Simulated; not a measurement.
# PC2N2S2, a composed functional: a self-consistent calculation at fixed positions

Program: an electronic-structure code (development build), plane waves with its own PAW datasets. The cell is a known structure type with other elements put in, then strained and with its atoms displaced. It was generated, and needn't be a real material.

## Input

Lengths are in Å, energies in eV and positions fractional. Keys for the starting density, mixing and convergence are left out.

```yaml
crystal:
  lattice:
    - [4.148789, -0.032031, 0.013273]
    - [1.716819, 5.34931, 0.049192]
    - [0.563347, 1.188162, 6.192282]
  atoms:
    - { symbol: P, position: [0.017899, 0.006664, 0.005515] }
    - { symbol: C, position: [0.227109, 0.50846, 0.79992] }
    - { symbol: C, position: [0.763004, 0.49426, 0.210988] }
    - { symbol: "N", position: [0.826223, 0.298614, 0.1565] }
    - { symbol: "N", position: [0.15142, 0.708755, 0.822364] }
    - { symbol: S, position: [0.317284, 0.220432, 0.725439] }
    - { symbol: S, position: [0.679672, 0.759385, 0.278416] }
kpoints:
  mp_grid: { grid: [3, 2, 2], shift: [0, 0, 0] }
magnetization:
  spin_polarized: false
scf:
  occupations: { method: fermi_dirac, width: 0.0218 }
hamiltonian:
  pseudopotentials: { kind: paw }
  xc:
    exchange: pbe
    correlation: pbe
    exx: [{ coeff: 0.373, omega: 0.437 }, { coeff: 0.114 }]
basis:
  ecutwfc: 420
```

## Result

The hybrid ran on the mesh above. Its free energy and density were then corrected to a 5×4×3 mesh, by adding the change that a PBE run showed between the two meshes.

- Free energy: -3826.5998 eV per cell, -546.6571 eV per atom (its zero depends on the PAW datasets)
- Valence electrons: 35
- k-points at the start of the run: 8
- Spin: not polarised

Electrons near each atom are the smooth valence density's integral over a sphere (radii in Å: P 1.39, C 1.06, N 1.02, S 1.32). The spheres may overlap, only waves up to 11 Å⁻¹ are summed, and the values aren't ionic charges.

| Atom | Electrons |
|---|---|
| P 1 | 4.24 |
| C 2 | 4.98 |
| C 3 | 4.95 |
| N 4 | 5.39 |
| N 5 | 5.48 |
| S 6 | 5.52 |
| S 7 | 5.76 |

Long-wave Fourier components of the smooth valence density, as its integral over the cell times exp(-iG·r), in electrons:

| h k l | d, Å | Re | Im |
|---|---|---|---|
| 0 0 1 | 6.181 | 8.57 | 0.10 |
| 0 1 0 | 5.257 | -4.36 | 0.07 |
| 0 1 1 | 4.462 | 0.84 | -0.07 |
| 1 0 0 | 3.958 | 4.31 | 0.06 |
| 1 1 0 | 3.715 | 0.72 | -0.60 |
| 0 1 -1 | 3.664 | -0.31 | -1.05 |
| 1 1 1 | 3.447 | -6.09 | -0.58 |
| 1 0 1 | 3.378 | 19.7 | 0.72 |
| 1 0 -1 | 3.291 | -10.8 | -0.57 |
| 0 0 2 | 3.090 | -10.6 | -0.17 |
| 1 1 -1 | 2.973 | 14.6 | 0.12 |
| 0 1 2 | 2.928 | -1.52 | -1.03 |
| 1 -1 0 | 2.800 | -1.64 | -0.88 |
| 1 -1 -1 | 2.636 | -2.21 | 0.23 |

This state isn't known to be the ground state.
